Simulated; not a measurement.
# W16Zr8, r2SCAN: a self-consistent calculation at fixed positions

Program: an electronic-structure code (development build), plane waves with its own PAW datasets. The cell is a crystal's, with a point defect. It was generated, and needn't be a real material.

## Input

Lengths are in Å, energies in eV and positions fractional. Keys for the starting density, mixing and convergence are left out.

```yaml
crystal:
  lattice:
    - [-3.842858, 3.98059, 7.817288]
    - [3.914376, -3.718231, 7.721867]
    - [3.983267, 3.95406, 0.083469]
  atoms:
    - { symbol: W, position: [0.314495, 0.316006, 0.241908] }
    - { symbol: W, position: [0.320066, 0.810128, 0.762738] }
    - { symbol: W, position: [0.825081, 0.304928, 0.753881] }
    - { symbol: Zr, position: [0.810956, 0.822353, 0.252003] }
    - { symbol: W, position: [0.064371, 0.299346, 0.006516] }
    - { symbol: W, position: [0.073308, 0.801839, 0.511703] }
    - { symbol: W, position: [0.573167, 0.304375, 0.494521] }
    - { symbol: W, position: [0.558891, 0.804064, 0.0042] }
    - { symbol: W, position: [0.319716, 0.302606, 0.745992] }
    - { symbol: W, position: [0.325638, 0.81453, 0.25523] }
    - { symbol: W, position: [0.805543, 0.321544, 0.255073] }
    - { symbol: W, position: [0.820081, 0.808475, 0.750109] }
    - { symbol: W, position: [0.320604, 0.05053, 0.002773] }
    - { symbol: W, position: [0.310589, 0.553624, 0.503168] }
    - { symbol: W, position: [0.808427, 0.061941, 0.503751] }
    - { symbol: W, position: [0.813743, 0.561679, 0.999975] }
    - { symbol: Zr, position: [0.998514, 0.999654, 0.994763] }
    - { symbol: Zr, position: [0.003093, 0.504087, 0.499935] }
    - { symbol: W, position: [0.50597, 0.006706, 0.503086] }
    - { symbol: Zr, position: [0.501585, 0.493574, 0.004883] }
    - { symbol: Zr, position: [0.124697, 0.118708, 0.494538] }
    - { symbol: Zr, position: [0.114803, 0.621547, 0.011968] }
    - { symbol: Zr, position: [0.624376, 0.119854, 0.019504] }
    - { symbol: Zr, position: [0.6226, 0.629662, 0.490979] }
kpoints:
  mp_grid: { grid: [2, 2, 3], shift: [0.0, 0.0, 0.5] }
magnetization:
  spin_polarized: false
scf:
  occupations: { method: cold, width: 0.0322 }
  lower_state_search: "off"
hamiltonian:
  pseudopotentials: { kind: paw }
  xc: r2scan
basis:
  ecutwfc: 500
```

## Result

- Free energy: -199914.8548 eV per cell, -8329.7856 eV per atom (its zero depends on the PAW datasets)
- Energy extrapolated to zero smearing: -199914.8543 eV per cell
- Valence electrons: 320
- k-points at the start of the run: 8
- Spin: not polarised

Electrons near each atom are the smooth valence density's integral over a sphere (radii in Å: W 1.40, Zr 1.40). The spheres may overlap, only waves up to 11 Å⁻¹ are summed, and the values aren't ionic charges.

| Atom | Electrons |
|---|---|
| W 1 | 12.41 |
| W 2 | 12.45 |
| W 3 | 12.43 |
| Zr 4 | 10.39 |
| W 5 | 12.44 |
| W 6 | 12.46 |
| W 7 | 12.50 |
| W 8 | 12.58 |
| W 9 | 12.43 |
| W 10 | 12.53 |
| W 11 | 12.52 |
| W 12 | 12.51 |
| W 13 | 12.55 |
| W 14 | 12.49 |
| W 15 | 12.55 |
| W 16 | 12.51 |
| Zr 17 | 9.86 |
| Zr 18 | 9.86 |
| W 19 | 11.93 |
| Zr 20 | 9.84 |
| Zr 21 | 9.82 |
| Zr 22 | 9.86 |
| Zr 23 | 9.86 |
| Zr 24 | 9.85 |

Long-wave Fourier components of the smooth valence density, as the integral over the cell of the density times exp(-iG·r), in electrons:

| h k l | d, Å | Re | Im |
|---|---|---|---|
| 1 0 0 | 9.012 | -4.53 | -0.49 |
| 0 1 0 | 8.864 | 2.74 | -1.93 |
| 1 1 0 | 7.766 | -1.54 | -0.99 |
| 0 0 1 | 5.611 | -1.30 | -0.69 |
| 1 -1 0 | 5.464 | -6.47 | 0.16 |
| 0 1 1 | 4.792 | -3.99 | 3.25 |
| 1 0 1 | 4.787 | 1.32 | 3.53 |
| 1 0 -1 | 4.740 | 1.78 | -4.95 |
| 2 1 0 | 4.711 | 2.44 | 3.18 |
| 0 1 -1 | 4.691 | 1.47 | -1.51 |
| 1 2 0 | 4.647 | 1.11 | -1.79 |
| 1 1 1 | 4.614 | -23.7 | -28.2 |
| 2 0 0 | 4.506 | -17.5 | 24.4 |
| 1 1 -1 | 4.484 | -20.5 | -27.0 |

This state isn't known to be the ground state.
